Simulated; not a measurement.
# O2F4Co4, PBE +U: a self-consistent calculation at fixed positions

Program: an electronic-structure code (development build), plane waves with its own PAW datasets. The cell is a known structure type with other elements put in, at an estimated volume. It was generated, and needn't be a real material.

## Input

Lengths are in Å, energies in eV and positions fractional. Keys for the starting density, mixing and convergence are left out.

```yaml
crystal:
  lattice:
    - [3.96323154, 3.44309934, 0.0]
    - [3.96323154, -3.44309934, 0.0]
    - [0.59464717, 0.0, -4.28541419]
  atoms:
    - { symbol: O, position: [0.392, 0.392, 0.697] }
    - { symbol: O, position: [0.608, 0.608, 0.303] }
    - { symbol: F, position: [0.854, 0.496, 0.801] }
    - { symbol: F, position: [0.504, 0.146, 0.199] }
    - { symbol: F, position: [0.146, 0.504, 0.199] }
    - { symbol: F, position: [0.496, 0.854, 0.801] }
    - { symbol: Co, position: [0.2964, 0.7036, 0.5] }
    - { symbol: Co, position: [0.7036, 0.2964, 0.5] }
    - { symbol: Co, position: [0.2167, 0.2167, 0.9857] }
    - { symbol: Co, position: [0.7833, 0.7833, 0.0143] }
kpoints:
  mp_grid: { grid: [4, 4, 4], shift: [0.0, 0.0, 0.0] }
magnetization:
  spin_polarized: true
scf:
  occupations: { method: fermi_dirac }
hamiltonian:
  pseudopotentials: { kind: paw }
  xc: pbe
  hubbard:
    projectors: all-electron-ortho-atomic
    sites: [{ species: Co, l: d, u_eff: 3.04 }]
basis:
  ecutwfc: 420
```

## Result

- Free energy: -24859.0702 eV per cell, -2485.9070 eV per atom (its zero depends on the PAW datasets)
- Energy extrapolated to zero smearing: -24859.0321 eV per cell
- Valence electrons: 108
- k-points at the start of the run: 24
- Spin: collinear
- Total spin moment of the cell: about 0.2 μB

Electrons near each atom are the smooth valence density's integral over a sphere (radii in Å: O 0.95, F 0.96, Co 1.39). The spheres may overlap, only waves up to 11 Å⁻¹ are summed, and the values aren't ionic charges. The spin moments are the program's own, from other spheres that don't overlap.

| Atom | Electrons | Spin moment, μB |
|---|---|---|
| O 1 | 5.86 | 0.00 |
| O 2 | 5.86 | 0.00 |
| F 3 | 6.76 | 0.03 |
| F 4 | 6.76 | 0.03 |
| F 5 | 6.76 | 0.03 |
| F 6 | 6.76 | 0.03 |
| Co 7 | 17.09 | -2.18 |
| Co 8 | 17.09 | -2.18 |
| Co 9 | 17.34 | 2.20 |
| Co 10 | 17.34 | 2.20 |

Long-wave Fourier components of the smooth valence density, as its integral over the cell times exp(-iG·r), in electrons:

| h k l | d, Å | Re | Im |
|---|---|---|---|
| 0 1 0 | 5.177 | -16.2 | 0.00 |
| 1 0 0 | 5.177 | -16.2 | 0.00 |
| 0 0 1 | 4.285 | 4.32 | 0.00 |
| 1 1 0 | 3.926 | -9.82 | 0.00 |
| 0 1 1 | 3.459 | 13.8 | 0.00 |
| 1 0 1 | 3.459 | 13.8 | 0.00 |
| 1 -1 0 | 3.443 | -0.49 | 0.00 |
| 0 1 -1 | 3.163 | 13.9 | 0.00 |
| 1 0 -1 | 3.163 | 13.9 | 0.00 |
| 1 1 1 | 3.116 | -43.5 | 0.00 |
| 1 1 -1 | 2.715 | -58.4 | 0.00 |
| 1 -1 1 | 2.684 | 36.2 | 0.00 |
| 1 -1 -1 | 2.684 | 36.2 | 0.00 |
| 0 2 0 | 2.588 | -31.0 | 0.00 |

This state isn't known to be the ground state.
